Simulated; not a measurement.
# Ni2N4, PBE +U: a self-consistent calculation at fixed positions

Program: an electronic-structure code (development build), plane waves with its own PAW datasets. The cell is a known structure type with other elements put in, at an estimated volume. It was generated, and needn't be a real material.

## Input

Lengths are in Å, energies in eV and positions fractional. Keys for the starting density, mixing and convergence are left out.

```yaml
crystal:
  lattice:
    - [1.34141153, 2.32339688, 0.0]
    - [-2.68282107, 3.09786251, 4.40531156]
    - [1.34141153, 0.77446563, 4.40531156]
  atoms:
    - { symbol: Ni, position: [0.0, 0.0, 0.0], spin: 2, spin_axis: [0.92026, 0.19734, -0.3379] }
    - { symbol: Ni, position: [0.5, 0.5, 0.5], spin: 2, spin_axis: [-0.19023, 0.9817, 0.00933] }
    - { symbol: "N", position: [0.1175, 0.6275, 0.1375] }
    - { symbol: "N", position: [0.6175, 0.1275, 0.6375] }
    - { symbol: "N", position: [0.3825, 0.8725, 0.3625] }
    - { symbol: "N", position: [0.8825, 0.3725, 0.8625] }
kpoints:
  mp_grid: { grid: [7, 4, 5], shift: [0.0, 0.0, 0.5] }
magnetization:
  noncollinear: true
  spin_orbit: false
scf:
  occupations: { method: cold, width: 0.1067 }
hamiltonian:
  pseudopotentials: { kind: paw }
  xc: pbe
  hubbard:
    projectors: all-electron-ortho-atomic
    sites: [{ species: Ni, l: d, u_eff: 3.5 }]
basis:
  ecutwfc: 420
```

## Result

- Free energy: -13201.2840 eV per cell, -2200.2140 eV per atom (its zero depends on the PAW datasets)
- Energy extrapolated to zero smearing: -13201.2852 eV per cell
- Valence electrons: 56
- k-points at the start of the run: 71
- Spin: spinor wavefunctions, with every site's spin moment under 0.01 μB

Electrons near each atom are the smooth valence density's integral over a sphere (radii in Å: Ni 1.38, N 1.02). The spheres may overlap, only waves up to 11 Å⁻¹ are summed, and the values aren't ionic charges.

| Atom | Electrons |
|---|---|
| Ni 1 | 19.63 |
| Ni 2 | 19.63 |
| N 3 | 4.69 |
| N 4 | 4.69 |
| N 5 | 4.69 |
| N 6 | 4.69 |

Eigenvalues of the Hubbard occupation matrices (spin and orbital together):

- Ni 1 3d: 0.65 0.65 0.66 0.66 0.95 0.95 0.95 0.95 0.96 0.96
- Ni 2 3d: 0.65 0.65 0.66 0.66 0.95 0.95 0.95 0.95 0.96 0.96

Long-wave Fourier components of the smooth valence density, as its integral over the cell times exp(-iG·r), in electrons:

| h k l | d, Å | Re | Im |
|---|---|---|---|
| 0 1 1 | 4.405 | 32.4 | 0.00 |
| 1 1 0 | 2.288 | 22.8 | 0.00 |
| 1 0 1 | 2.288 | 22.8 | 0.00 |
| 0 2 0 | 2.288 | 22.8 | 0.00 |
| 0 2 2 | 2.203 | 13.5 | 0.00 |
| 1 2 1 | 2.192 | 13.2 | 0.00 |
| 1 -1 0 | 2.192 | 13.2 | 0.00 |
| 0 1 -1 | 2.192 | 13.2 | 0.00 |
| 1 0 -1 | 1.901 | 27.1 | 0.00 |
| 1 1 2 | 1.901 | 27.1 | 0.00 |
| 0 3 1 | 1.901 | 27.1 | 0.00 |
| 1 3 2 | 1.745 | 17.4 | 0.00 |
| 1 -2 -1 | 1.745 | 17.4 | 0.00 |
| 0 0 2 | 1.745 | 17.4 | 0.00 |

This state isn't known to be the ground state.
